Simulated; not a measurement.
# CsI3Sb, a composed functional: a self-consistent calculation at fixed positions

Program: an electronic-structure code (development build), plane waves with its own PAW datasets. The cell is a crystal's, with a point defect. It was generated, and needn't be a real material.

## Input

Lengths are in Å, energies in eV and positions fractional. Keys for the starting density, mixing and convergence are left out.

```yaml
crystal:
  lattice:
    - [6.083534, 0.002325, -0.023408]
    - [0.002325, 6.06624, -0.018546]
    - [-0.023408, -0.018546, 6.164601]
  atoms:
    - { symbol: Cs, position: [0.013122, 0.994509, 0.981901] }
    - { symbol: I, position: [0.002775, 0.477092, 0.53926] }
    - { symbol: I, position: [0.503452, 0.046171, 0.52295] }
    - { symbol: I, position: [0.51036, 0.496588, 0.988586] }
    - { symbol: Sb, position: [0.530378, 0.514473, 0.495973] }
kpoints:
  mp_grid: { grid: [3, 3, 3], shift: [0.5, 0.5, 0.0] }
magnetization:
  spin_polarized: false
scf:
  occupations: { method: cold, width: 0.1347 }
  lower_state_search: "off"
hamiltonian:
  pseudopotentials: { kind: paw }
  xc: { exchange: r2scan, correlation: pbe }
basis:
  ecutwfc: 500
```

## Result

- Free energy: -34770.8554 eV per cell, -6954.1711 eV per atom (its zero depends on the PAW datasets)
- Energy extrapolated to zero smearing: -34770.8554 eV per cell
- Valence electrons: 75
- k-points at the start of the run: 14
- Spin: not polarised

Electrons near each atom are the smooth valence density's integral over a sphere (radii in Å: Cs 1.40, I 1.40, Sb 1.40). The spheres may overlap, only waves up to 11 Å⁻¹ are summed, and the values aren't ionic charges.

| Atom | Electrons |
|---|---|
| Cs 1 | 6.68 |
| I 2 | 15.12 |
| I 3 | 15.12 |
| I 4 | 15.08 |
| Sb 5 | 12.91 |

Long-wave Fourier components of the smooth valence density, as its integral over the cell times exp(-iG·r), in electrons:

| h k l | d, Å | Re | Im |
|---|---|---|---|
| 0 0 1 | 6.164 | -20.6 | 7.25 |
| 1 0 0 | 6.083 | -20.7 | 2.89 |
| 0 1 0 | 6.066 | -21.3 | -5.25 |
| 1 0 -1 | 4.347 | 3.23 | -2.99 |
| 0 1 -1 | 4.337 | 2.27 | 5.74 |
| 1 0 1 | 4.314 | 3.30 | -0.49 |
| 0 1 1 | 4.311 | 4.26 | 2.91 |
| 1 1 0 | 4.297 | 3.36 | -1.56 |
| 1 -1 0 | 4.294 | 3.57 | -4.11 |
| 1 1 -1 | 3.541 | 27.9 | 3.31 |
| 1 -1 -1 | 3.525 | 27.2 | 4.07 |
| 1 -1 1 | 3.522 | 27.4 | -2.60 |
| 1 1 1 | 3.509 | 27.4 | -3.31 |
| 0 0 2 | 3.082 | 41.4 | -5.15 |

This state isn't known to be the ground state.
